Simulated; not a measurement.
# Zr4Ni8, PBE: a self-consistent calculation at fixed positions

Program: an electronic-structure code (development build), plane waves with its own PAW datasets. The cell is a crystal's, with a point defect. It was generated, and needn't be a real material.

## Input

Lengths are in Å, energies in eV and positions fractional. Keys for the starting density, mixing and convergence are left out.

```yaml
crystal:
  lattice:
    - [4.901558, 0.085329, -0.007685]
    - [-2.376881, 4.24119, 0.057418]
    - [-0.012719, 0.102392, 8.099476]
  atoms:
    - { symbol: Zr, position: [0.35555, 0.671326, 0.062553] }
    - { symbol: Ni, position: [0.648281, 0.340313, 0.547032] }
    - { symbol: Zr, position: [0.342424, 0.675014, 0.440626] }
    - { symbol: Zr, position: [0.675148, 0.347938, 0.935955] }
    - { symbol: Ni, position: [0.832919, 0.664989, 0.248387] }
    - { symbol: Ni, position: [0.143682, 0.828477, 0.744544] }
    - { symbol: Ni, position: [0.342033, 0.160401, 0.235521] }
    - { symbol: Ni, position: [0.161086, 0.343749, 0.756178] }
    - { symbol: Ni, position: [0.851654, 0.179827, 0.248289] }
    - { symbol: Ni, position: [0.66104, 0.848376, 0.755145] }
    - { symbol: Zr, position: [0.012216, 0.001772, 0.983305] }
    - { symbol: Ni, position: [0.002656, 0.994384, 0.506065] }
kpoints:
  mp_grid: { grid: [4, 4, 3], shift: [0.5, 0.0, 0.5] }
magnetization:
  spin_polarized: false
scf:
  occupations: { method: fermi_dirac }
  lower_state_search: "off"
hamiltonian:
  pseudopotentials: { kind: paw }
  xc: pbe
basis:
  ecutwfc: 420
```

## Result

- Free energy: -63455.3487 eV per cell, -5287.9457 eV per atom (its zero depends on the PAW datasets)
- Energy extrapolated to zero smearing: -63455.1532 eV per cell
- Valence electrons: 192
- k-points at the start of the run: 24
- Spin: not polarised

Electrons near each atom are the smooth valence density's integral over a sphere (radii in Å: Zr 1.40, Ni 1.38). The spheres may overlap, only waves up to 11 Å⁻¹ are summed, and the values aren't ionic charges.

| Atom | Electrons |
|---|---|
| Zr 1 | 10.25 |
| Ni 2 | 17.28 |
| Zr 3 | 9.87 |
| Zr 4 | 10.24 |
| Ni 5 | 17.93 |
| Ni 6 | 18.05 |
| Ni 7 | 17.94 |
| Ni 8 | 18.00 |
| Ni 9 | 17.90 |
| Ni 10 | 17.96 |
| Zr 11 | 10.92 |
| Ni 12 | 17.75 |

Long-wave Fourier components of the smooth valence density, as its integral over the cell times exp(-iG·r), in electrons:

| h k l | d, Å | Re | Im |
|---|---|---|---|
| 0 0 1 | 8.098 | -10.6 | 3.03 |
| 1 0 0 | 4.317 | 19.4 | 6.36 |
| 0 1 0 | 4.281 | 17.9 | -5.25 |
| 1 -1 0 | 4.190 | 20.0 | -8.25 |
| 0 0 2 | 4.049 | -38.8 | -4.87 |
| 1 0 1 | 3.825 | 10.4 | -4.17 |
| 0 1 1 | 3.825 | -18.6 | 4.70 |
| 1 0 -1 | 3.795 | -17.0 | -7.66 |
| 0 1 -1 | 3.746 | 11.8 | 3.48 |
| 1 -1 -1 | 3.745 | 11.7 | 7.85 |
| 1 -1 1 | 3.698 | -19.1 | 8.48 |
| 0 1 2 | 2.979 | -9.67 | -4.61 |
| 1 0 2 | 2.967 | -9.80 | 8.05 |
| 1 0 -2 | 2.940 | -10.3 | 0.59 |

This state isn't known to be the ground state.
